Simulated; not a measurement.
# Zn18O18, PBE +U: a self-consistent calculation at fixed positions

Program: an electronic-structure code (development build), plane waves with its own PAW datasets. The cell is a crystal's, with a point defect. It was generated, and needn't be a real material.

## Input

Lengths are in Å, energies in eV and positions fractional. Keys for the starting density, mixing and convergence are left out.

```yaml
crystal:
  lattice:
    - [9.72172816, 0.0, 0.0]
    - [-4.86086408, 8.41926356, 0.0]
    - [0.0, 0.0, 5.23353033]
  atoms:
    - { symbol: Zn, position: [0.111111111, 0.888888889, 0.0] }
    - { symbol: Zn, position: [0.111111111, 0.222222222, 0.0] }
    - { symbol: Zn, position: [0.118281965, 0.559140983, 0.00390453] }
    - { symbol: Zn, position: [0.444444444, 0.888888889, 0.0] }
    - { symbol: Zn, position: [0.444444444, 0.222222222, 0.0] }
    - { symbol: Zn, position: [0.444444444, 0.555555556, 0.0] }
    - { symbol: Zn, position: [0.777777778, 0.888888889, 0.0] }
    - { symbol: Zn, position: [0.774192351, 0.215051368, 0.00390453] }
    - { symbol: Zn, position: [0.774192351, 0.559140983, 0.00390453] }
    - { symbol: Zn, position: [0.222222222, 0.777777778, 0.5] }
    - { symbol: Zn, position: [0.222222222, 0.111111111, 0.5] }
    - { symbol: Zn, position: [0.222222222, 0.444444444, 0.5] }
    - { symbol: Zn, position: [0.555555556, 0.777777778, 0.5] }
    - { symbol: Zn, position: [0.555555556, 0.111111111, 0.5] }
    - { symbol: Zn, position: [0.555555556, 0.444444444, 0.5] }
    - { symbol: Zn, position: [0.888888889, 0.777777778, 0.5] }
    - { symbol: Zn, position: [0.888888889, 0.111111111, 0.5] }
    - { symbol: Zn, position: [0.888888889, 0.444444444, 0.487821265] }
    - { symbol: O, position: [0.111111111, 0.888888889, 0.379] }
    - { symbol: O, position: [0.111111111, 0.222222222, 0.379] }
    - { symbol: O, position: [0.111111111, 0.555555556, 0.379] }
    - { symbol: O, position: [0.444444444, 0.888888889, 0.379] }
    - { symbol: O, position: [0.444444444, 0.222222222, 0.379] }
    - { symbol: O, position: [0.444444444, 0.555555556, 0.379] }
    - { symbol: O, position: [0.777777778, 0.888888889, 0.379] }
    - { symbol: O, position: [0.777777778, 0.222222222, 0.379] }
    - { symbol: O, position: [0.777777778, 0.555555556, 0.379] }
    - { symbol: O, position: [0.222222222, 0.777777778, 0.879] }
    - { symbol: O, position: [0.222222222, 0.111111111, 0.879] }
    - { symbol: O, position: [0.222222222, 0.444444444, 0.879] }
    - { symbol: O, position: [0.555555556, 0.777777778, 0.879] }
    - { symbol: O, position: [0.555555556, 0.111111111, 0.879] }
    - { symbol: O, position: [0.555555556, 0.444444444, 0.879] }
    - { symbol: O, position: [0.888888889, 0.777777778, 0.879] }
    - { symbol: O, position: [0.888888889, 0.111111111, 0.879] }
    - { symbol: O, position: [0.888888889, 0.444444444, 0.879] }
kpoints:
  mp_grid: { grid: [2, 2, 4], shift: [0.0, 0.0, 0.5] }
magnetization:
  spin_polarized: true
  initial_magnetization: 1.0
scf:
  occupations: { method: gaussian, width: 0.0997 }
hamiltonian:
  pseudopotentials: { kind: paw }
  xc: pbe
  hubbard:
    projectors: all-electron-ortho-atomic
    sites: [{ species: O, l: p, u_eff: 8.15 }]
basis:
  ecutwfc: 420
total_charge: 1
```

## Result

- Free energy: -69931.8400 eV per cell, -1942.5511 eV per atom (its zero depends on the PAW datasets)
- Energy extrapolated to zero smearing: -69931.8153 eV per cell
- Valence electrons: 323
- k-points at the start of the run: 4
- Spin: collinear, with every site's spin moment under 0.01 μB

Electrons near each atom are the smooth valence density's integral over a sphere (radii in Å: Zn 1.40, O 0.95). The spheres may overlap, only waves up to 11 Å⁻¹ are summed, and the values aren't ionic charges.

| Atom | Electrons |
|---|---|
| Zn 1 | 11.73 |
| Zn 2 | 11.73 |
| Zn 3 | 11.73 |
| Zn 4 | 11.74 |
| Zn 5 | 11.73 |
| Zn 6 | 11.74 |
| Zn 7 | 11.74 |
| Zn 8 | 11.73 |
| Zn 9 | 11.73 |
| Zn 10 | 11.73 |
| Zn 11 | 11.73 |
| Zn 12 | 11.73 |
| Zn 13 | 11.73 |
| Zn 14 | 11.73 |
| Zn 15 | 11.73 |
| Zn 16 | 11.73 |
| Zn 17 | 11.73 |
| Zn 18 | 11.72 |
| O 19 | 5.81 |
| O 20 | 5.81 |
| O 21 | 5.82 |
| O 22 | 5.81 |
| O 23 | 5.81 |
| O 24 | 5.81 |
| O 25 | 5.81 |
| O 26 | 5.82 |
| O 27 | 5.82 |
| O 28 | 5.82 |
| O 29 | 5.81 |
| O 30 | 5.82 |
| O 31 | 5.81 |
| O 32 | 5.82 |
| O 33 | 5.82 |
| O 34 | 5.82 |
| O 35 | 5.82 |
| O 36 | 5.76 |

Long-wave Fourier components of the smooth valence density, as its integral over the cell times exp(-iG·r), in electrons:

| h k l | d, Å | Re | Im |
|---|---|---|---|
| 0 1 0 | 8.419 | 0.66 | 0.56 |
| 1 0 0 | 8.419 | -0.82 | -0.29 |
| 1 -1 0 | 8.419 | 0.66 | 0.56 |
| 0 0 1 | 5.234 | 0.04 | -1.52 |
| 2 -1 0 | 4.861 | 0.56 | 0.97 |
| 1 1 0 | 4.861 | 0.56 | 0.97 |
| 1 -2 0 | 4.861 | -1.13 | 0.00 |
| 0 1 1 | 4.445 | 0.24 | 1.56 |
| 0 1 -1 | 4.445 | 0.86 | -0.59 |
| 1 0 1 | 4.445 | 0.09 | -1.04 |
| 1 0 -1 | 4.445 | -1.47 | 0.58 |
| 1 -1 1 | 4.445 | 0.24 | 1.56 |
| 1 -1 -1 | 4.445 | 0.86 | -0.59 |
| 0 2 0 | 4.210 | -0.23 | -1.43 |

This state isn't known to be the ground state.
